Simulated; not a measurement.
# Pb2Ga4O8, a composed functional: a self-consistent calculation at fixed positions

Program: an electronic-structure code (development build), plane waves with its own PAW datasets. The cell is strained, with displaced atoms. It was generated, and needn't be a real material.

## Input

Lengths are in Å, energies in eV and positions fractional. Keys for the starting density, mixing and convergence are left out.

```yaml
crystal:
  lattice:
    - [-8.544777, -0.028133, 0.047621]
    - [-0.028989, -0.000909, 5.214016]
    - [0.000965, 4.702749, 2.606188]
  atoms:
    - { symbol: Pb, position: [0.782343, 0.970188, 0.012819] }
    - { symbol: Pb, position: [0.256352, 0.023163, 0.917019] }
    - { symbol: Ga, position: [0.928285, 0.273573, 0.375236] }
    - { symbol: Ga, position: [0.075298, 0.645628, 0.634472] }
    - { symbol: Ga, position: [0.536755, 0.289344, 0.332467] }
    - { symbol: Ga, position: [0.435878, 0.61157, 0.685104] }
    - { symbol: O, position: [0.95826, 0.619513, 0.383252] }
    - { symbol: O, position: [0.035984, 0.970321, 0.675136] }
    - { symbol: O, position: [0.547215, 0.607589, 0.394043] }
    - { symbol: O, position: [0.463576, 0.006774, 0.633511] }
    - { symbol: O, position: [0.990434, 0.378646, 0.973911] }
    - { symbol: O, position: [0.50303, 0.290791, 0.023422] }
    - { symbol: O, position: [0.756445, 0.121902, 0.401506] }
    - { symbol: O, position: [0.235555, 0.5064, 0.618443] }
kpoints:
  mp_grid: { grid: [2, 4, 4], shift: [0.0, 0.5, 0.0] }
magnetization:
  spin_polarized: false
scf:
  occupations: { method: fermi_dirac }
  lower_state_search: "off"
hamiltonian:
  pseudopotentials: { kind: paw }
  xc: { exchange: r2scan, correlation: pbesol }
basis:
  ecutwfc: 500
```

## Result

- Free energy: -43613.7852 eV per cell, -3115.2704 eV per atom (its zero depends on the PAW datasets)
- Energy extrapolated to zero smearing: -43613.7852 eV per cell
- Valence electrons: 128
- k-points at the start of the run: 16
- Spin: not polarised

Electrons near each atom are the smooth valence density's integral over a sphere (radii in Å: Pb 1.40, Ga 1.40, O 0.95). The spheres may overlap, only waves up to 11 Å⁻¹ are summed, and the values aren't ionic charges.

| Atom | Electrons |
|---|---|
| Pb 1 | 11.70 |
| Pb 2 | 11.88 |
| Ga 3 | 13.65 |
| Ga 4 | 14.72 |
| Ga 5 | 13.95 |
| Ga 6 | 13.03 |
| O 7 | 5.84 |
| O 8 | 5.79 |
| O 9 | 5.75 |
| O 10 | 5.83 |
| O 11 | 5.72 |
| O 12 | 5.84 |
| O 13 | 5.85 |
| O 14 | 6.00 |

Long-wave Fourier components of the smooth valence density, as the integral over the cell of the density times exp(-iG·r), in electrons:

| h k l | d, Å | Re | Im |
|---|---|---|---|
| 1 0 0 | 8.544 | 1.66 | -1.28 |
| 0 0 1 | 4.703 | -17.2 | 7.72 |
| 0 1 0 | 4.561 | -3.01 | -9.75 |
| 0 1 1 | 4.559 | -2.21 | -3.97 |
| 2 0 0 | 4.272 | 29.1 | 6.81 |
| 1 0 -1 | 4.132 | -29.7 | -1.98 |
| 1 0 1 | 4.109 | 26.7 | 2.67 |
| 1 1 0 | 4.045 | 13.8 | 13.5 |
| 1 1 1 | 4.034 | -9.96 | -5.72 |
| 1 -1 -1 | 4.012 | 16.6 | -7.74 |
| 1 -1 0 | 4.002 | -10.8 | 3.71 |
| 2 0 -1 | 3.173 | -24.3 | 6.64 |
| 2 0 1 | 3.152 | -20.4 | 0.17 |
| 2 1 0 | 3.138 | -21.4 | -0.17 |

This state isn't known to be the ground state.
